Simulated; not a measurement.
# CsCrP2S7, r2SCAN: a self-consistent calculation at fixed positions

Program: an electronic-structure code (development build), plane waves with its own PAW datasets. The cell is strained, with displaced atoms. It was generated, and needn't be a real material.

## Input

Lengths are in Å, energies in eV and positions fractional. Keys for the starting density, mixing and convergence are left out.

```yaml
crystal:
  lattice:
    - [4.142814, 4.651625, 0.043411]
    - [4.445448, -4.923843, -0.058148]
    - [0.901156, -0.09939, -6.718287]
  atoms:
    - { symbol: Cs, position: [0.896213, 0.112217, 0.020797] }
    - { symbol: Cr, position: [0.47085, 0.480677, 0.52081] }
    - { symbol: P, position: [0.923198, 0.663224, 0.604198] }
    - { symbol: P, position: [0.306356, 0.058831, 0.440018] }
    - { symbol: S, position: [0.681686, 0.667051, 0.768092] }
    - { symbol: S, position: [0.373576, 0.346722, 0.270018] }
    - { symbol: S, position: [0.872967, 0.510986, 0.302969] }
    - { symbol: S, position: [0.472825, 0.140483, 0.687619] }
    - { symbol: S, position: [0.178067, 0.55695, 0.698194] }
    - { symbol: S, position: [0.446145, 0.821607, 0.280599] }
    - { symbol: S, position: [0.005541, 0.986903, 0.521354] }
kpoints:
  mp_grid: { grid: [3, 3, 3], shift: [0.5, 0.0, 0.0] }
magnetization:
  spin_polarized: false
scf:
  occupations: { method: fermi_dirac }
  lower_state_search: "off"
hamiltonian:
  pseudopotentials: { kind: paw }
  xc: r2scan
basis:
  ecutwfc: 500
```

## Result

- Free energy: -16930.6160 eV per cell, -1539.1469 eV per atom (its zero depends on the PAW datasets)
- Energy extrapolated to zero smearing: -16930.5023 eV per cell
- Valence electrons: 75
- k-points at the start of the run: 14
- Spin: not polarised

Electrons near each atom are the smooth valence density's integral over a sphere (radii in Å: Cs 1.40, Cr 1.40, P 1.39, S 1.32). The spheres may overlap, only waves up to 11 Å⁻¹ are summed, and the values aren't ionic charges.

| Atom | Electrons |
|---|---|
| Cs 1 | 6.68 |
| Cr 2 | 13.57 |
| P 3 | 5.77 |
| P 4 | 5.45 |
| S 5 | 5.72 |
| S 6 | 5.53 |
| S 7 | 5.11 |
| S 8 | 5.38 |
| S 9 | 5.67 |
| S 10 | 5.25 |
| S 11 | 5.73 |

Long-wave Fourier components of the smooth valence density, as its integral over the cell times exp(-iG·r), in electrons:

| h k l | d, Å | Re | Im |
|---|---|---|---|
| 0 0 1 | 6.716 | -23.8 | 1.97 |
| 0 1 0 | 6.549 | -10.5 | -0.61 |
| 1 0 0 | 6.171 | -9.46 | -2.62 |
| 0 1 1 | 4.990 | 7.65 | -5.18 |
| 1 -1 0 | 4.780 | 14.1 | -2.80 |
| 1 0 1 | 4.745 | 9.03 | 9.49 |
| 0 1 -1 | 4.436 | 14.5 | -0.24 |
| 1 0 -1 | 4.366 | 13.0 | 7.44 |
| 1 1 0 | 4.249 | 5.25 | 3.30 |
| 1 -1 -1 | 3.933 | -11.8 | 7.00 |
| 1 -1 1 | 3.856 | -9.01 | 11.5 |
| 1 1 1 | 3.829 | -11.0 | -5.05 |
| 1 1 -1 | 3.392 | 1.27 | -3.33 |
| 0 0 2 | 3.358 | 2.09 | -4.35 |

This state isn't known to be the ground state.
